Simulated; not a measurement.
# Ga4Ni2Y2, PBE: a self-consistent calculation at fixed positions

Program: an electronic-structure code (development build), plane waves with its own PAW datasets. The cell is disordered. It was generated, and needn't be a real material.

## Input

Lengths are in Å, energies in eV and positions fractional. Keys for the starting density, mixing and convergence are left out.

```yaml
crystal:
  lattice:
    - [6.085438, -0.665121, -0.030832]
    - [0.159414, 4.822036, -0.13693]
    - [-0.462154, -1.051333, 4.876251]
  atoms:
    - { symbol: Ga, position: [0.719053, 0.518171, 0.858189] }
    - { symbol: Ga, position: [0.356301, 0.696962, 0.826438] }
    - { symbol: Ga, position: [0.617, 0.8463, 0.258574] }
    - { symbol: Ga, position: [0.963795, 0.026669, 0.140261] }
    - { symbol: Ni, position: [0.333859, 0.025936, 0.54612] }
    - { symbol: Ni, position: [0.701145, 0.002597, 0.751491] }
    - { symbol: "Y", position: [0.388787, 0.278126, 0.113776] }
    - { symbol: "Y", position: [0.979836, 0.598098, 0.442587] }
kpoints:
  mp_grid: { grid: [3, 4, 4], shift: [0.0, 0.0, 0.0] }
magnetization:
  spin_polarized: false
scf:
  occupations: { method: fermi_dirac }
  lower_state_search: "off"
hamiltonian:
  pseudopotentials: { kind: paw }
  xc: pbe
basis:
  ecutwfc: 420
```

## Result

- Free energy: -34509.5266 eV per cell, -4313.6908 eV per atom (its zero depends on the PAW datasets)
- Energy extrapolated to zero smearing: -34509.4640 eV per cell
- Valence electrons: 110
- k-points at the start of the run: 26
- Spin: not polarised

Electrons near each atom are the smooth valence density's integral over a sphere (radii in Å: Ga 1.40, Ni 1.38, Y 1.40). The spheres may overlap, only waves up to 11 Å⁻¹ are summed, and the values aren't ionic charges.

| Atom | Electrons |
|---|---|
| Ga 1 | 12.40 |
| Ga 2 | 12.39 |
| Ga 3 | 12.59 |
| Ga 4 | 12.23 |
| Ni 5 | 17.69 |
| Ni 6 | 17.82 |
| Y 7 | 9.08 |
| Y 8 | 9.01 |

Long-wave Fourier components of the smooth valence density, as its integral over the cell times exp(-iG·r), in electrons:

| h k l | d, Å | Re | Im |
|---|---|---|---|
| 1 0 0 | 6.077 | -18.2 | 9.67 |
| 0 0 1 | 4.841 | 1.95 | 11.5 |
| 0 1 0 | 4.663 | 26.5 | 12.8 |
| 1 0 -1 | 3.975 | 4.73 | 25.4 |
| 1 -1 0 | 3.885 | -1.53 | 4.26 |
| 0 1 -1 | 3.871 | -7.38 | -0.20 |
| 1 0 1 | 3.622 | -5.09 | -0.58 |
| 1 1 0 | 3.538 | -11.8 | -3.76 |
| 1 -1 1 | 3.271 | 15.8 | -4.22 |
| 1 1 -1 | 3.259 | 20.3 | -2.64 |
| 2 0 0 | 3.038 | -13.4 | 10.9 |
| 0 1 1 | 3.007 | -14.7 | -3.71 |
| 1 -1 -1 | 2.835 | 16.3 | 28.8 |
| 2 0 -1 | 2.691 | 4.30 | 25.2 |

This state isn't known to be the ground state.
